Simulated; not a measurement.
# S4Nb2Sn2, LDA: a self-consistent calculation at fixed positions

Program: an electronic-structure code (development build), plane waves with its own PAW datasets. The cell is a slab in vacuum. It was generated, and needn't be a real material.

## Input

Lengths are in Å, energies in eV and positions fractional. Keys for the starting density, mixing and convergence are left out.

```yaml
crystal:
  lattice:
    - [3.354394, 0.0, 0.0]
    - [0.078408, -17.582995, 0.0]
    - [0.0, 0.0, 19.22465159]
  atoms:
    - { symbol: S, position: [0.397078, 0.149062, 0.54388174] }
    - { symbol: S, position: [0.331546, 0.668298, 0.54312181] }
    - { symbol: S, position: [0.42158, 0.344447, 0.55080312] }
    - { symbol: S, position: [0.470078, 0.824403, 0.55785935] }
    - { symbol: Nb, position: [0.314608, 0.253176, 0.44214065], spin: 1.0 }
    - { symbol: Nb, position: [0.946796, 0.754892, 0.51594411], spin: 1.0 }
    - { symbol: Sn, position: [0.431821, 0.989266, 0.54529459] }
    - { symbol: Sn, position: [0.421851, 0.501018, 0.52507638] }
kpoints:
  mp_grid: { grid: [5, 1, 1], shift: [0.5, 0.5, 0.0] }
magnetization:
  spin_polarized: true
scf:
  occupations: { method: fermi_dirac }
hamiltonian:
  pseudopotentials: { kind: paw }
  xc: lda
efield:
  axis: 3
  dipole_correction: true
basis:
  ecutwfc: 420
```

## Result

- Free energy: -24114.6823 eV per cell, -3014.3353 eV per atom (its zero depends on the PAW datasets)
- Energy extrapolated to zero smearing: -24114.5205 eV per cell
- Valence electrons: 78
- k-points at the start of the run: 3
- Spin: collinear
- Total spin moment of the cell: about 2.2 μB

Electrons near each atom are the smooth valence density's integral over a sphere (radii in Å: S 1.32, Nb 1.40, Sn 1.40). The spheres may overlap, only waves up to 11 Å⁻¹ are summed, and the values aren't ionic charges. The spin moments are the program's own, from other spheres that don't overlap.

| Atom | Electrons | Spin moment, μB |
|---|---|---|
| S 1 | 4.99 | -0.11 |
| S 2 | 5.63 | 0.00 |
| S 3 | 5.00 | -0.10 |
| S 4 | 5.65 | 0.00 |
| Nb 5 | 10.90 | 1.22 |
| Nb 6 | 11.97 | 0.08 |
| Sn 7 | 11.99 | 0.03 |
| Sn 8 | 11.99 | 0.03 |

Long-wave Fourier components of the smooth valence density, as its integral over the cell times exp(-iG·r), in electrons:

| h k l | d, Å | Re | Im |
|---|---|---|---|
| 0 0 1 | 19.225 | -73.8 | 9.98 |
| 0 1 0 | 17.583 | 0.06 | 1.72 |
| 0 1 1 | 12.975 | -5.93 | -0.43 |
| 0 1 -1 | 12.975 | 6.58 | -4.15 |
| 0 0 2 | 9.612 | 62.3 | -18.4 |
| 0 2 0 | 8.791 | -7.83 | 2.30 |
| 0 1 2 | 8.434 | 9.83 | 0.54 |
| 0 1 -2 | 8.434 | -12.6 | 7.06 |
| 0 2 1 | 7.995 | 6.13 | 3.38 |
| 0 2 -1 | 7.995 | 7.80 | -7.36 |
| 0 2 2 | 6.487 | -3.25 | -8.63 |
| 0 2 -2 | 6.487 | -6.10 | 11.0 |
| 0 0 3 | 6.408 | -46.4 | 24.1 |
| 0 1 3 | 6.021 | -11.2 | -1.82 |

This state isn't known to be the ground state.
